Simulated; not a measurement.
# GaTiFe2, PBE: a self-consistent calculation at fixed positions

Program: an electronic-structure code (development build), plane waves with its own PAW datasets. The cell is disordered. It was generated, and needn't be a real material.

## Input

Lengths are in Å, energies in eV and positions fractional. Keys for the starting density, mixing and convergence are left out.

```yaml
crystal:
  lattice:
    - [3.335873, 0.257835, 0.217873]
    - [0.310768, 3.389416, 0.102121]
    - [0.700902, -0.494419, 4.825884]
  atoms:
    - { symbol: Ga, position: [0.674805, 0.45339, 0.399014] }
    - { symbol: Ti, position: [0.179993, 0.047627, 0.614315] }
    - { symbol: Fe, position: [0.533589, 0.320873, 0.968118] }
    - { symbol: Fe, position: [0.057786, 0.907185, 0.122921] }
kpoints:
  mp_grid: { grid: [6, 5, 4], shift: [0.5, 0.5, 0.0] }
magnetization:
  spin_polarized: false
scf:
  occupations: { method: fermi_dirac }
  lower_state_search: "off"
hamiltonian:
  pseudopotentials: { kind: paw }
  xc: pbe
basis:
  ecutwfc: 420
```

## Result

- Free energy: -15241.8511 eV per cell, -3810.4628 eV per atom (its zero depends on the PAW datasets)
- Energy extrapolated to zero smearing: -15241.7453 eV per cell
- Valence electrons: 57
- k-points at the start of the run: 60
- Spin: not polarised

Electrons near each atom are the smooth valence density's integral over a sphere (radii in Å: Ga 1.40, Ti 1.40, Fe 1.40). The spheres may overlap, only waves up to 11 Å⁻¹ are summed, and the values aren't ionic charges.

| Atom | Electrons |
|---|---|
| Ga 1 | 12.72 |
| Ti 2 | 11.24 |
| Fe 3 | 16.03 |
| Fe 4 | 16.10 |

Long-wave Fourier components of the smooth valence density, as the integral over the cell of the density times exp(-iG·r), in electrons:

| h k l | d, Å | Re | Im |
|---|---|---|---|
| 0 0 1 | 4.782 | 7.39 | -7.12 |
| 0 1 0 | 3.341 | 3.32 | -9.44 |
| 1 0 0 | 3.230 | -1.52 | -0.29 |
| 1 0 1 | 2.986 | 3.52 | -7.33 |
| 0 1 -1 | 2.869 | -2.37 | -3.85 |
| 0 1 1 | 2.625 | 9.43 | 0.01 |
| 1 1 0 | 2.572 | 23.1 | -1.83 |
| 1 0 -1 | 2.447 | -6.80 | 2.51 |
| 0 0 2 | 2.391 | 12.4 | -4.25 |
| 1 1 1 | 2.361 | 7.96 | 9.79 |
| 1 1 -1 | 2.180 | 6.77 | 24.4 |
| 1 0 2 | 2.152 | -23.4 | -14.2 |
| 1 -1 0 | 2.133 | 12.1 | -26.8 |
| 1 -1 1 | 2.112 | -2.92 | -6.65 |

This state isn't known to be the ground state. Spin polarisation was switched off, and a magnetic state may lie much lower.
